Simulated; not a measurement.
# Tm2Cs2Se6Zn2, PBE: a self-consistent calculation at fixed positions

Program: an electronic-structure code (development build), plane waves with its own PAW datasets. The cell is strained, with displaced atoms. It was generated, and needn't be a real material.

## Input

Lengths are in Å, energies in eV and positions fractional. Keys for the starting density, mixing and convergence are left out.

```yaml
crystal:
  lattice:
    - [4.070777, -0.091411, 0.026258]
    - [2.211628, -7.866707, -0.123757]
    - [-0.069216, -0.187151, -11.026541]
  atoms:
    - { symbol: Tm, position: [0.016786, 0.986159, 0.988638] }
    - { symbol: Tm, position: [0.081685, 0.98526, 0.49998] }
    - { symbol: Cs, position: [0.674708, 0.464806, 0.727464] }
    - { symbol: Cs, position: [0.292507, 0.461877, 0.26828] }
    - { symbol: Se, position: [0.342442, 0.223432, 0.93691] }
    - { symbol: Se, position: [0.685883, 0.780106, 0.411929] }
    - { symbol: Se, position: [0.655325, 0.7393, 0.055396] }
    - { symbol: Se, position: [0.343751, 0.238401, 0.594945] }
    - { symbol: Se, position: [0.96409, 0.918775, 0.745056] }
    - { symbol: Se, position: [0.90665, 0.172885, 0.243491] }
    - { symbol: Zn, position: [0.459887, 0.090303, 0.739079] }
    - { symbol: Zn, position: [0.454062, 0.91758, 0.231622] }
kpoints:
  mp_grid: { grid: [5, 3, 2], shift: [0.0, 0.5, 0.0] }
magnetization:
  spin_polarized: false
scf:
  occupations: { method: fermi_dirac }
  lower_state_search: "off"
hamiltonian:
  pseudopotentials: { kind: paw }
  xc: pbe
basis:
  ecutwfc: 420
```

## Result

- Free energy: -76627.8249 eV per cell, -6385.6521 eV per atom (its zero depends on the PAW datasets)
- Energy extrapolated to zero smearing: -76627.3750 eV per cell
- Valence electrons: 184
- k-points at the start of the run: 16
- Spin: not polarised

Electrons near each atom are the smooth valence density's integral over a sphere (radii in Å: Tm 1.40, Cs 1.40, Se 1.40, Zn 1.40). The spheres may overlap, only waves up to 11 Å⁻¹ are summed, and the values aren't ionic charges.

| Atom | Electrons |
|---|---|
| Tm 1 | 20.84 |
| Tm 2 | 20.82 |
| Cs 3 | 6.74 |
| Cs 4 | 6.75 |
| Se 5 | 15.08 |
| Se 6 | 15.15 |
| Se 7 | 15.00 |
| Se 8 | 15.57 |
| Se 9 | 15.30 |
| Se 10 | 15.03 |
| Zn 11 | 12.35 |
| Zn 12 | 11.31 |

Long-wave Fourier components of the smooth valence density, as its integral over the cell times exp(-iG·r), in electrons:

| h k l | d, Å | Re | Im |
|---|---|---|---|
| 0 0 1 | 11.021 | 1.45 | 2.82 |
| 0 1 0 | 7.811 | 72.8 | -6.13 |
| 0 1 1 | 6.481 | 17.3 | 8.43 |
| 0 1 -1 | 6.271 | -17.0 | -6.75 |
| 0 0 2 | 5.510 | 11.1 | -2.82 |
| 0 1 2 | 4.579 | 8.52 | 15.6 |
| 0 1 -2 | 4.431 | 21.6 | 11.2 |
| 1 1 0 | 3.980 | -2.86 | -7.22 |
| 0 2 0 | 3.906 | 2.82 | 7.31 |
| 1 0 0 | 3.893 | 8.60 | -5.25 |
| 1 1 -1 | 3.749 | 26.3 | 0.93 |
| 1 1 1 | 3.738 | -24.8 | -1.03 |
| 0 2 1 | 3.723 | -3.59 | 5.13 |
| 1 0 -1 | 3.697 | -16.0 | 5.13 |

This state isn't known to be the ground state.
